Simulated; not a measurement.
# Hf10Sn6, r2SCAN: a self-consistent calculation at fixed positions

Program: an electronic-structure code (development build), plane waves with its own PAW datasets. The cell is a slab in vacuum. It was generated, and needn't be a real material.

## Input

Lengths are in Å, energies in eV and positions fractional. Keys for the starting density, mixing and convergence are left out.

```yaml
crystal:
  lattice:
    - [5.861582, 0.0, 0.0]
    - [-0.058716, -8.362576, 0.0]
    - [0.0, 0.0, 22.84271005]
  atoms:
    - { symbol: Hf, position: [0.011742, 0.564552, 0.41320884] }
    - { symbol: Hf, position: [0.511172, 0.055301, 0.51723026] }
    - { symbol: Hf, position: [0.989743, 0.072091, 0.52208112] }
    - { symbol: Hf, position: [0.504715, 0.568183, 0.41216667] }
    - { symbol: Sn, position: [0.249068, 0.765015, 0.49632247] }
    - { symbol: Sn, position: [0.766073, 0.357181, 0.49725919] }
    - { symbol: Sn, position: [0.244928, 0.169689, 0.62789004] }
    - { symbol: Sn, position: [0.759168, 0.86276, 0.43429954] }
    - { symbol: Sn, position: [0.237694, 0.265809, 0.42667955] }
    - { symbol: Sn, position: [0.745719, 0.962913, 0.62747864] }
    - { symbol: Hf, position: [0.255041, 0.944074, 0.37821455] }
    - { symbol: Hf, position: [0.75519, 0.184641, 0.37210996] }
    - { symbol: Hf, position: [0.256907, 0.810719, 0.62591246] }
    - { symbol: Hf, position: [0.725448, 0.681618, 0.55120972] }
    - { symbol: Hf, position: [0.256804, 0.453591, 0.54885654] }
    - { symbol: Hf, position: [0.757375, 0.339178, 0.62558568] }
kpoints:
  mp_grid: { grid: [3, 2, 1], shift: [0.0, 0.0, 0.0] }
magnetization:
  spin_polarized: false
scf:
  occupations: { method: gaussian, width: 0.0202 }
  lower_state_search: "off"
hamiltonian:
  pseudopotentials: { kind: paw }
  xc: r2scan
efield:
  axis: 3
  dipole_correction: true
basis:
  ecutwfc: 500
```

## Result

- Free energy: -193555.9447 eV per cell, -12097.2465 eV per atom (its zero depends on the PAW datasets)
- Energy extrapolated to zero smearing: -193555.9431 eV per cell
- Valence electrons: 344
- k-points at the start of the run: 4
- Spin: not polarised

Electrons near each atom are the smooth valence density's integral over a sphere (radii in Å: Hf 1.40, Sn 1.40). The spheres may overlap, only waves up to 11 Å⁻¹ are summed, and the values aren't ionic charges.

| Atom | Electrons |
|---|---|
| Hf 1 | 23.95 |
| Hf 2 | 24.01 |
| Hf 3 | 24.05 |
| Hf 4 | 23.90 |
| Sn 5 | 12.54 |
| Sn 6 | 12.53 |
| Sn 7 | 12.33 |
| Sn 8 | 12.48 |
| Sn 9 | 12.44 |
| Sn 10 | 12.36 |
| Hf 11 | 23.66 |
| Hf 12 | 23.62 |
| Hf 13 | 23.66 |
| Hf 14 | 23.75 |
| Hf 15 | 23.73 |
| Hf 16 | 23.65 |

Long-wave Fourier components of the smooth valence density, as its integral over the cell times exp(-iG·r), in electrons:

| h k l | d, Å | Re | Im |
|---|---|---|---|
| 0 0 1 | 22.843 | -289 | 3.27 |
| 0 0 2 | 11.421 | 155 | -2.39 |
| 0 1 0 | 8.363 | 14.6 | -4.63 |
| 0 1 1 | 7.853 | -7.28 | 5.08 |
| 0 1 -1 | 7.853 | -8.28 | -2.63 |
| 0 0 3 | 7.614 | -14.5 | -1.02 |
| 0 1 2 | 6.747 | -8.36 | -2.73 |
| 0 1 -2 | 6.747 | -3.29 | 13.6 |
| 1 0 0 | 5.861 | -1.56 | 1.77 |
| 0 0 4 | 5.711 | -67.7 | -0.36 |
| 1 0 1 | 5.678 | 0.48 | -2.71 |
| 1 0 -1 | 5.678 | 2.60 | -0.25 |
| 0 1 3 | 5.630 | 17.4 | 4.66 |
| 0 1 -3 | 5.630 | 5.33 | -20.1 |

This state isn't known to be the ground state.
